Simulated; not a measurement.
# BiRb2NaF6, PBE: a self-consistent calculation at fixed positions

Program: an electronic-structure code (development build), plane waves with its own PAW datasets. The cell is strained, with displaced atoms. It was generated, and needn't be a real material.

## Input

Lengths are in Å, energies in eV and positions fractional. Keys for the starting density, mixing and convergence are left out.

```yaml
crystal:
  lattice:
    - [0.01076, 4.537921, 4.650147]
    - [4.544293, -0.053443, 4.71435]
    - [4.59956, 4.657392, -0.10871]
  atoms:
    - { symbol: Bi, position: [0.022576, 0.979337, 0.998367] }
    - { symbol: Rb, position: [0.295571, 0.270598, 0.242313] }
    - { symbol: Rb, position: [0.778564, 0.72829, 0.739125] }
    - { symbol: Na, position: [0.502021, 0.506721, 0.512331] }
    - { symbol: F, position: [0.777901, 0.176438, 0.285886] }
    - { symbol: F, position: [0.270283, 0.723803, 0.221677] }
    - { symbol: F, position: [0.224524, 0.742404, 0.783123] }
    - { symbol: F, position: [0.756228, 0.239347, 0.744153] }
    - { symbol: F, position: [0.270165, 0.222472, 0.737341] }
    - { symbol: F, position: [0.769767, 0.737821, 0.227921] }
kpoints:
  mp_grid: { grid: [4, 4, 4], shift: [0.0, 0.0, 0.0] }
magnetization:
  spin_polarized: false
scf:
  occupations: { method: gaussian, width: 0.047 }
  lower_state_search: "off"
hamiltonian:
  pseudopotentials: { kind: paw }
  xc: pbe
basis:
  ecutwfc: 420
```

## Result

- Free energy: -25277.1951 eV per cell, -2527.7195 eV per atom (its zero depends on the PAW datasets)
- Energy extrapolated to zero smearing: -25277.1951 eV per cell
- Valence electrons: 84
- k-points at the start of the run: 36
- Spin: not polarised

Electrons near each atom are the smooth valence density's integral over a sphere (radii in Å: Bi 1.40, Rb 1.40, Na 1.40, F 0.96). The spheres may overlap, only waves up to 11 Å⁻¹ are summed, and the values aren't ionic charges.

| Atom | Electrons |
|---|---|
| Bi 1 | 12.70 |
| Rb 2 | 7.44 |
| Rb 3 | 7.43 |
| Na 4 | 8.30 |
| F 5 | 6.68 |
| F 6 | 6.70 |
| F 7 | 6.73 |
| F 8 | 6.67 |
| F 9 | 6.67 |
| F 10 | 6.67 |

Long-wave Fourier components of the smooth valence density, as its integral over the cell times exp(-iG·r), in electrons:

| h k l | d, Å | Re | Im |
|---|---|---|---|
| 0 0 1 | 5.467 | 4.86 | 0.89 |
| 0 1 0 | 5.380 | 4.51 | 2.37 |
| 1 1 1 | 5.302 | 7.92 | 0.75 |
| 1 0 0 | 5.284 | 4.47 | -1.19 |
| 1 1 0 | 4.734 | 19.2 | 5.89 |
| 1 0 1 | 4.622 | 18.6 | -3.33 |
| 0 1 1 | 4.566 | 18.5 | 5.19 |
| 0 1 -1 | 3.370 | 11.8 | 5.69 |
| 1 0 -1 | 3.302 | 13.1 | -5.40 |
| 1 2 1 | 3.272 | 13.0 | -4.57 |
| 1 1 2 | 3.271 | 13.1 | -0.54 |
| 2 1 1 | 3.248 | 11.7 | -5.91 |
| 1 -1 0 | 3.225 | 13.4 | -1.93 |
| 1 1 -1 | 2.880 | -0.94 | -0.13 |

This state isn't known to be the ground state.
